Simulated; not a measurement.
# Se3Tl2Fe2S, LDA: a self-consistent calculation at fixed positions

Program: an electronic-structure code (development build), plane waves with its own PAW datasets. The cell is a crystal's, with a point defect. It was generated, and needn't be a real material.

## Input

Lengths are in Å, energies in eV and positions fractional. Keys for the starting density, mixing and convergence are left out.

```yaml
crystal:
  lattice:
    - [0.016675, 5.408627, -0.001027]
    - [5.796757, -2.686131, -0.002326]
    - [3.25751, 0.011367, -6.28279]
  atoms:
    - { symbol: Se, position: [0.518, 0.036511, 0.710505] }
    - { symbol: Se, position: [0.495894, 0.917655, 0.277823] }
    - { symbol: Tl, position: [0.176402, 0.393879, 0.33172] }
    - { symbol: Tl, position: [0.821866, 0.641732, 0.624684] }
    - { symbol: Fe, position: [0.280468, 0.998148, 0.001178] }
    - { symbol: Fe, position: [0.763561, 0.014956, 0.001954] }
    - { symbol: Se, position: [0.17818, 0.37956, 0.90739] }
    - { symbol: S, position: [0.829634, 0.659656, 0.101066] }
kpoints:
  mp_grid: { grid: [4, 4, 3], shift: [0.5, 0.0, 0.0] }
magnetization:
  spin_polarized: false
scf:
  occupations: { method: fermi_dirac }
  lower_state_search: "off"
hamiltonian:
  pseudopotentials: { kind: paw }
  xc: lda
basis:
  ecutwfc: 420
```

## Result

- Free energy: -48153.4352 eV per cell, -6019.1794 eV per atom (its zero depends on the PAW datasets)
- Energy extrapolated to zero smearing: -48153.3177 eV per cell
- Valence electrons: 112
- k-points at the start of the run: 24
- Spin: not polarised

Electrons near each atom are the smooth valence density's integral over a sphere (radii in Å: Se 1.40, Tl 1.40, Fe 1.40, S 1.32). The spheres may overlap, only waves up to 11 Å⁻¹ are summed, and the values aren't ionic charges.

| Atom | Electrons |
|---|---|
| Se 1 | 14.96 |
| Se 2 | 15.25 |
| Tl 3 | 11.19 |
| Tl 4 | 11.14 |
| Fe 5 | 15.87 |
| Fe 6 | 16.15 |
| Se 7 | 14.96 |
| S 8 | 5.21 |

Long-wave Fourier components of the smooth valence density, as its integral over the cell times exp(-iG·r), in electrons:

| h k l | d, Å | Re | Im |
|---|---|---|---|
| 0 0 1 | 6.281 | 26.2 | 2.69 |
| 0 1 1 | 5.380 | 27.2 | -9.61 |
| 0 1 0 | 5.152 | 26.7 | -1.55 |
| 1 0 0 | 4.800 | -11.7 | -6.92 |
| 1 -1 0 | 4.779 | -15.9 | 14.9 |
| 1 0 1 | 4.284 | -0.80 | -7.36 |
| 1 -1 -1 | 4.267 | -8.98 | 7.66 |
| 0 1 2 | 3.490 | 21.1 | -13.1 |
| 1 0 -1 | 3.471 | 10.2 | -9.78 |
| 1 -1 1 | 3.464 | 13.9 | 8.94 |
| 0 1 -1 | 3.306 | 11.8 | -6.68 |
| 1 1 1 | 3.147 | -6.29 | -1.25 |
| 0 0 2 | 3.141 | 4.59 | 4.56 |
| 1 -2 -1 | 3.128 | -13.7 | 4.30 |

This state isn't known to be the ground state.
